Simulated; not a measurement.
# P4Mg2Br2, BLYP: a self-consistent calculation at fixed positions

Program: an electronic-structure code (development build), plane waves with its own PAW datasets. The cell is a known structure type with other elements put in, at an estimated volume. It was generated, and needn't be a real material.

## Input

Lengths are in Å, energies in eV and positions fractional. Keys for the starting density, mixing and convergence are left out.

```yaml
crystal:
  lattice:
    - [0.0, 6.075369, 0.0]
    - [6.075369, 0.0, 0.0]
    - [3.037685, 3.037685, -5.360152]
  atoms:
    - { symbol: P, position: [0.375, 0.395, 0.75] }
    - { symbol: P, position: [0.605, 0.125, 0.25] }
    - { symbol: P, position: [0.875, 0.855, 0.75] }
    - { symbol: P, position: [0.145, 0.625, 0.25] }
    - { symbol: Mg, position: [0.5, 0.5, 0.0] }
    - { symbol: Mg, position: [0.25, 0.75, 0.5] }
    - { symbol: Br, position: [0.0, 0.0, 0.0] }
    - { symbol: Br, position: [0.75, 0.25, 0.5] }
kpoints:
  mp_grid: { grid: [4, 4, 4], shift: [0.0, 0.0, 0.5] }
magnetization:
  spin_polarized: false
scf:
  occupations: { method: fermi_dirac }
  lower_state_search: "off"
hamiltonian:
  pseudopotentials: { kind: paw }
  xc: blyp
basis:
  ecutwfc: 420
```

## Result

- Free energy: -12477.7652 eV per cell, -1559.7207 eV per atom (its zero depends on the PAW datasets)
- Energy extrapolated to zero smearing: -12477.6394 eV per cell
- Valence electrons: 54
- k-points at the start of the run: 11
- Spin: not polarised

Electrons near each atom are the smooth valence density's integral over a sphere (radii in Å: P 1.39, Mg 1.40, Br 1.40). The spheres may overlap, only waves up to 11 Å⁻¹ are summed, and the values aren't ionic charges.

| Atom | Electrons |
|---|---|
| P 1 | 4.32 |
| P 2 | 4.32 |
| P 3 | 4.32 |
| P 4 | 4.32 |
| Mg 5 | 9.22 |
| Mg 6 | 9.22 |
| Br 7 | 5.99 |
| Br 8 | 5.99 |

Long-wave Fourier components of the smooth valence density, as its integral over the cell times exp(-iG·r), in electrons:

| h k l | d, Å | Re | Im |
|---|---|---|---|
| 0 1 0 | 5.286 | -4.19 | 4.19 |
| 1 0 0 | 5.286 | -4.19 | -4.19 |
| 0 1 1 | 5.286 | -4.19 | -4.19 |
| 1 0 1 | 5.286 | -4.19 | 4.19 |
| 1 -1 1 | 3.352 | 21.5 | 8.77 |
| 1 -1 -1 | 3.352 | 21.5 | -8.77 |
| 1 1 0 | 3.352 | 21.5 | 8.77 |
| 1 1 2 | 3.352 | 21.5 | -8.77 |
| 0 1 2 | 3.080 | -4.06 | 4.06 |
| 1 0 2 | 3.080 | -4.06 | -4.06 |
| 0 1 -1 | 3.080 | -4.06 | -4.06 |
| 1 0 -1 | 3.080 | -4.06 | 4.06 |
| 0 2 1 | 3.038 | 12.8 | 0.00 |
| 2 0 1 | 3.038 | 12.8 | 0.00 |

This state isn't known to be the ground state.
